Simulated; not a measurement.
# As4Nb5Pd4, a composed functional: a self-consistent calculation at fixed positions

Program: an electronic-structure code (development build), plane waves with its own PAW datasets. The cell is disordered. It was generated, and needn't be a real material.

## Input

Lengths are in Å, energies in eV and positions fractional. Keys for the starting density, mixing and convergence are left out.

```yaml
crystal:
  lattice:
    - [6.367644, -1.206712, -0.05597]
    - [-0.346948, 6.196885, 1.105506]
    - [0.961386, -0.691254, 5.689147]
  atoms:
    - { symbol: As, position: [0.432577, 0.9351, 0.10543] }
    - { symbol: As, position: [0.407745, 0.283997, 0.998356] }
    - { symbol: As, position: [0.708011, 0.762595, 0.009055] }
    - { symbol: As, position: [0.831737, 0.134004, 0.93045] }
    - { symbol: Nb, position: [0.383901, 0.150298, 0.584923] }
    - { symbol: Nb, position: [0.60358, 0.578675, 0.650545] }
    - { symbol: Nb, position: [0.730026, 0.981559, 0.367238] }
    - { symbol: Nb, position: [0.986014, 0.393198, 0.558282] }
    - { symbol: Pd, position: [0.370732, 0.559934, 0.273857] }
    - { symbol: Pd, position: [0.046841, 0.771281, 0.244641] }
    - { symbol: Pd, position: [0.981186, 0.896338, 0.660069] }
    - { symbol: Pd, position: [0.208508, 0.668585, 0.826532] }
    - { symbol: Nb, position: [0.73013, 0.409908, 0.213253] }
kpoints:
  mp_grid: { grid: [3, 3, 3], shift: [0.5, 0.0, 0.0] }
magnetization:
  spin_polarized: false
scf:
  occupations: { method: fermi_dirac }
  lower_state_search: "off"
hamiltonian:
  pseudopotentials: { kind: paw }
  xc: { exchange: { slater: 0.26, rpbe: 0.74 }, correlation: pbe }
basis:
  ecutwfc: 420
```

## Result

- Free energy: -69625.6667 eV per cell, -5355.8205 eV per atom (its zero depends on the PAW datasets)
- Energy extrapolated to zero smearing: -69625.5020 eV per cell
- Valence electrons: 197
- k-points at the start of the run: 14
- Spin: not polarised

Electrons near each atom are the smooth valence density's integral over a sphere (radii in Å: As 1.40, Nb 1.40, Pd 1.40). The spheres may overlap, only waves up to 11 Å⁻¹ are summed, and the values aren't ionic charges.

| Atom | Electrons |
|---|---|
| As 1 | 14.68 |
| As 2 | 14.47 |
| As 3 | 14.96 |
| As 4 | 14.58 |
| Nb 5 | 11.26 |
| Nb 6 | 11.51 |
| Nb 7 | 11.60 |
| Nb 8 | 11.28 |
| Pd 9 | 17.64 |
| Pd 10 | 17.53 |
| Pd 11 | 17.68 |
| Pd 12 | 17.31 |
| Nb 13 | 11.64 |

Long-wave Fourier components of the smooth valence density, as its integral over the cell times exp(-iG·r), in electrons:

| h k l | d, Å | Re | Im |
|---|---|---|---|
| 1 0 0 | 6.176 | -4.56 | 3.80 |
| 0 1 0 | 6.096 | 1.33 | 26.1 |
| 0 0 1 | 5.696 | 15.6 | -7.60 |
| 1 -1 0 | 5.013 | 3.98 | -2.81 |
| 1 0 1 | 4.659 | -14.7 | 18.7 |
| 0 1 1 | 4.367 | 12.8 | 9.62 |
| 0 1 -1 | 3.984 | -0.74 | -1.70 |
| 1 -1 1 | 3.924 | -6.47 | 13.5 |
| 1 1 0 | 3.879 | 18.4 | 29.8 |
| 1 0 -1 | 3.835 | -20.6 | -14.0 |
| 1 -1 -1 | 3.620 | -6.14 | -3.67 |
| 1 1 1 | 3.513 | 1.33 | 6.12 |
| 2 0 0 | 3.088 | 3.14 | 20.5 |
| 2 -1 0 | 3.084 | -22.4 | 12.2 |

This state isn't known to be the ground state.
